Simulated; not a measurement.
# Pb3InY2, r2SCANh: a self-consistent calculation at fixed positions

Program: an electronic-structure code (development build), plane waves with its own PAW datasets. The cell is a crystal's, with a point defect. It was generated, and needn't be a real material.

## Input

Lengths are in Å, energies in eV and positions fractional. Keys for the starting density, mixing and convergence are left out.

```yaml
crystal:
  lattice:
    - [4.569124, 0.000305, 0.005606]
    - [2.28401, -8.275814, 0.002136]
    - [-0.005483, -0.000361, -4.458209]
  atoms:
    - { symbol: Pb, position: [0.489416, 0.131595, 0.718799] }
    - { symbol: In, position: [0.569779, 0.892404, 0.237951] }
    - { symbol: "Y", position: [0.090555, 0.815012, 0.645289] }
    - { symbol: "Y", position: [0.980416, 0.134555, 0.16533] }
    - { symbol: Pb, position: [0.737635, 0.527809, 0.810751] }
    - { symbol: Pb, position: [0.197908, 0.427876, 0.247224] }
kpoints:
  mp_grid: { grid: [3, 1, 3], shift: [0, 0, 0] }
magnetization:
  spin_polarized: false
scf:
  occupations: { method: fermi_dirac, width: 0.0844 }
hamiltonian:
  pseudopotentials: { kind: paw }
  xc: r2scanh
basis:
  ecutwfc: 500
```

## Result

The hybrid ran on the mesh above. Its free energy and density were then corrected to a 4×2×4 mesh, by adding the change that an r2SCAN run showed between the two meshes.

- Free energy: -49091.7666 eV per cell, -8181.9611 eV per atom (its zero depends on the PAW datasets)
- Valence electrons: 77
- k-points at the start of the run: 5
- Spin: not polarised

Electrons near each atom are the smooth valence density's integral over a sphere (radii in Å: Pb 1.40, In 1.40, Y 1.40). The spheres may overlap, only waves up to 11 Å⁻¹ are summed, and the values aren't ionic charges.

| Atom | Electrons |
|---|---|
| Pb 1 | 12.23 |
| In 2 | 11.68 |
| Y 3 | 8.79 |
| Y 4 | 8.94 |
| Pb 5 | 12.05 |
| Pb 6 | 12.11 |

Long-wave Fourier components of the smooth valence density, as its integral over the cell times exp(-iG·r), in electrons:

| h k l | d, Å | Re | Im |
|---|---|---|---|
| 0 1 0 | 8.276 | 4.33 | -3.59 |
| 0 0 1 | 4.458 | 2.01 | -1.17 |
| 1 0 0 | 4.404 | -3.11 | 0.91 |
| 1 1 0 | 4.404 | -13.5 | 1.03 |
| 0 2 0 | 4.138 | 10.9 | 2.02 |
| 0 1 1 | 3.925 | -5.86 | -6.84 |
| 0 1 -1 | 3.925 | -1.48 | -1.20 |
| 1 -1 0 | 3.519 | -3.32 | 0.18 |
| 1 2 0 | 3.519 | 4.37 | 7.29 |
| 1 0 -1 | 3.137 | 8.80 | 10.0 |
| 1 1 -1 | 3.137 | -0.64 | -14.6 |
| 1 1 1 | 3.130 | -0.33 | -0.80 |
| 1 0 1 | 3.130 | -7.19 | 0.44 |
| 0 2 1 | 3.033 | 20.7 | -6.45 |

This state isn't known to be the ground state.
